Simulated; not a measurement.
# K2ClAlF6, Hartree-Fock: a self-consistent calculation at fixed positions

Program: an electronic-structure code (development build), plane waves with its own PAW datasets. The cell is a known structure type with other elements put in, at an estimated volume. It was generated, and needn't be a real material.

## Input

Lengths are in Å, energies in eV and positions fractional. Keys for the starting density, mixing and convergence are left out.

```yaml
crystal:
  lattice:
    - [0.0, 4.141128, 4.141128]
    - [4.141128, 0.0, 4.141128]
    - [4.141128, 4.141128, 0.0]
  atoms:
    - { symbol: K, position: [0.25, 0.25, 0.25] }
    - { symbol: K, position: [0.75, 0.75, 0.75] }
    - { symbol: Cl, position: [0.5, 0.5, 0.5] }
    - { symbol: Al, position: [0.0, 0.0, 0.0] }
    - { symbol: F, position: [0.7775, 0.2225, 0.2225] }
    - { symbol: F, position: [0.2225, 0.7775, 0.2225] }
    - { symbol: F, position: [0.2225, 0.7775, 0.7775] }
    - { symbol: F, position: [0.7775, 0.2225, 0.7775] }
    - { symbol: F, position: [0.2225, 0.2225, 0.7775] }
    - { symbol: F, position: [0.7775, 0.7775, 0.2225] }
kpoints:
  mp_grid: { grid: [2, 2, 2], shift: [0, 0, 0] }
magnetization:
  spin_polarized: false
scf:
  occupations: { method: fermi_dirac }
hamiltonian:
  pseudopotentials: { kind: paw }
  xc: hf
basis:
  ecutwfc: 420
```

## Result

The hybrid ran on the mesh above. Its free energy and density were then corrected to a 4×4×4 mesh, by adding the change that a PBE run showed between the two meshes.

- Free energy: -9433.3076 eV per cell, -943.3308 eV per atom (its zero depends on the PAW datasets)
- Valence electrons: 70
- k-points at the start of the run: 3
- Spin: not polarised

Electrons near each atom are the smooth valence density's integral over a sphere (radii in Å: K 1.40, Cl 1.28, Al 1.40, F 0.96). The spheres may overlap, only waves up to 11 Å⁻¹ are summed, and the values aren't ionic charges.

| Atom | Electrons |
|---|---|
| K 1 | 7.80 |
| K 2 | 7.80 |
| Cl 3 | 5.73 |
| Al 4 | 4.11 |
| F 5 | 6.84 |
| F 6 | 6.84 |
| F 7 | 6.84 |
| F 8 | 6.84 |
| F 9 | 6.84 |
| F 10 | 6.84 |

Long-wave Fourier components of the smooth valence density, as its integral over the cell times exp(-iG·r), in electrons:

| h k l | d, Å | Re | Im |
|---|---|---|---|
| 0 0 1 | 4.782 | 2.92 | 0.00 |
| 0 1 0 | 4.782 | 2.92 | 0.00 |
| 1 0 0 | 4.782 | 2.92 | 0.00 |
| 1 1 1 | 4.782 | 2.92 | 0.00 |
| 0 1 1 | 4.141 | 6.25 | 0.00 |
| 1 0 1 | 4.141 | 6.25 | 0.00 |
| 1 1 0 | 4.141 | 6.25 | 0.00 |
| 0 1 -1 | 2.928 | 3.61 | 0.00 |
| 1 0 -1 | 2.928 | 3.61 | 0.00 |
| 1 1 2 | 2.928 | 3.61 | 0.00 |
| 1 2 1 | 2.928 | 3.61 | 0.00 |
| 1 -1 0 | 2.928 | 3.61 | 0.00 |
| 2 1 1 | 2.928 | 3.61 | 0.00 |
| 1 1 -1 | 2.497 | -3.83 | 0.00 |

This state isn't known to be the ground state.
